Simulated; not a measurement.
# Rh4C8Ce4, a composed functional: a self-consistent calculation at fixed positions

Program: an electronic-structure code (development build), plane waves with its own PAW datasets. The cell is strained, with displaced atoms. It was generated, and needn't be a real material.

## Input

Lengths are in Å, energies in eV and positions fractional. Keys for the starting density, mixing and convergence are left out.

```yaml
crystal:
  lattice:
    - [3.937402, -0.005261, -0.01074]
    - [-0.005261, 3.934802, 0.002073]
    - [-0.041763, 0.008062, 15.2613]
  atoms:
    - { symbol: Rh, position: [0.147252, 0.155546, 0.591943] }
    - { symbol: Rh, position: [0.846751, 0.154953, 0.34265] }
    - { symbol: Rh, position: [0.84165, 0.850444, 0.094109] }
    - { symbol: Rh, position: [0.15829, 0.845431, 0.843949] }
    - { symbol: C, position: [0.14242, 0.16643, 0.460037] }
    - { symbol: C, position: [0.842569, 0.141166, 0.209513] }
    - { symbol: C, position: [0.862774, 0.831999, 0.959843] }
    - { symbol: C, position: [0.170546, 0.854705, 0.709715] }
    - { symbol: C, position: [0.155657, 0.655325, 0.636364] }
    - { symbol: C, position: [0.339887, 0.143588, 0.388135] }
    - { symbol: C, position: [0.847421, 0.350417, 0.137778] }
    - { symbol: C, position: [0.643531, 0.857597, 0.884014] }
    - { symbol: Ce, position: [0.340486, 0.345016, 0.001269] }
    - { symbol: Ce, position: [0.630731, 0.336477, 0.749443] }
    - { symbol: Ce, position: [0.65511, 0.644985, 0.502884] }
    - { symbol: Ce, position: [0.341099, 0.646225, 0.25114] }
kpoints:
  mp_grid: { grid: [5, 5, 2], shift: [0.5, 0.5, 0.0] }
magnetization:
  spin_polarized: false
scf:
  occupations: { method: fermi_dirac }
  lower_state_search: "off"
hamiltonian:
  pseudopotentials: { kind: paw }
  xc:
    exchange: { pbe: { weight: 1.0, kappa: 0.627, mu: 0.268 } }
    correlation: pbe
basis:
  ecutwfc: 420
```

## Result

- Free energy: -54219.2906 eV per cell, -3388.7057 eV per atom (its zero depends on the PAW datasets)
- Energy extrapolated to zero smearing: -54218.8437 eV per cell
- Valence electrons: 148
- k-points at the start of the run: 26
- Spin: not polarised

Electrons near each atom are the smooth valence density's integral over a sphere (radii in Å: Rh 1.40, C 1.06, Ce 1.40). The spheres may overlap, only waves up to 11 Å⁻¹ are summed, and the values aren't ionic charges.

| Atom | Electrons |
|---|---|
| Rh 1 | 16.77 |
| Rh 2 | 16.74 |
| Rh 3 | 16.75 |
| Rh 4 | 16.77 |
| C 5 | 4.28 |
| C 6 | 4.25 |
| C 7 | 4.10 |
| C 8 | 4.23 |
| C 9 | 4.23 |
| C 10 | 4.25 |
| C 11 | 4.23 |
| C 12 | 4.11 |
| Ce 13 | 9.31 |
| Ce 14 | 9.33 |
| Ce 15 | 9.33 |
| Ce 16 | 9.32 |

Long-wave Fourier components of the smooth valence density, as its integral over the cell times exp(-iG·r), in electrons:

| h k l | d, Å | Re | Im |
|---|---|---|---|
| 0 0 1 | 15.261 | -0.22 | -0.09 |
| 0 0 2 | 7.631 | 0.02 | -0.42 |
| 0 0 3 | 5.087 | -0.51 | 0.64 |
| 1 0 0 | 3.937 | 20.4 | -0.93 |
| 0 1 0 | 3.935 | 20.8 | -0.87 |
| 1 0 -1 | 3.818 | -23.6 | 8.41 |
| 0 0 4 | 3.815 | -14.5 | -24.3 |
| 0 1 1 | 3.811 | -6.95 | 22.9 |
| 0 1 -1 | 3.809 | 8.20 | 22.3 |
| 1 0 1 | 3.808 | 22.4 | 5.68 |
| 1 0 -2 | 3.507 | -0.45 | 6.32 |
| 0 1 2 | 3.499 | 0.08 | 5.86 |
| 0 1 -2 | 3.496 | 0.29 | -6.19 |
| 1 0 2 | 3.491 | 1.72 | -5.70 |

This state isn't known to be the ground state.
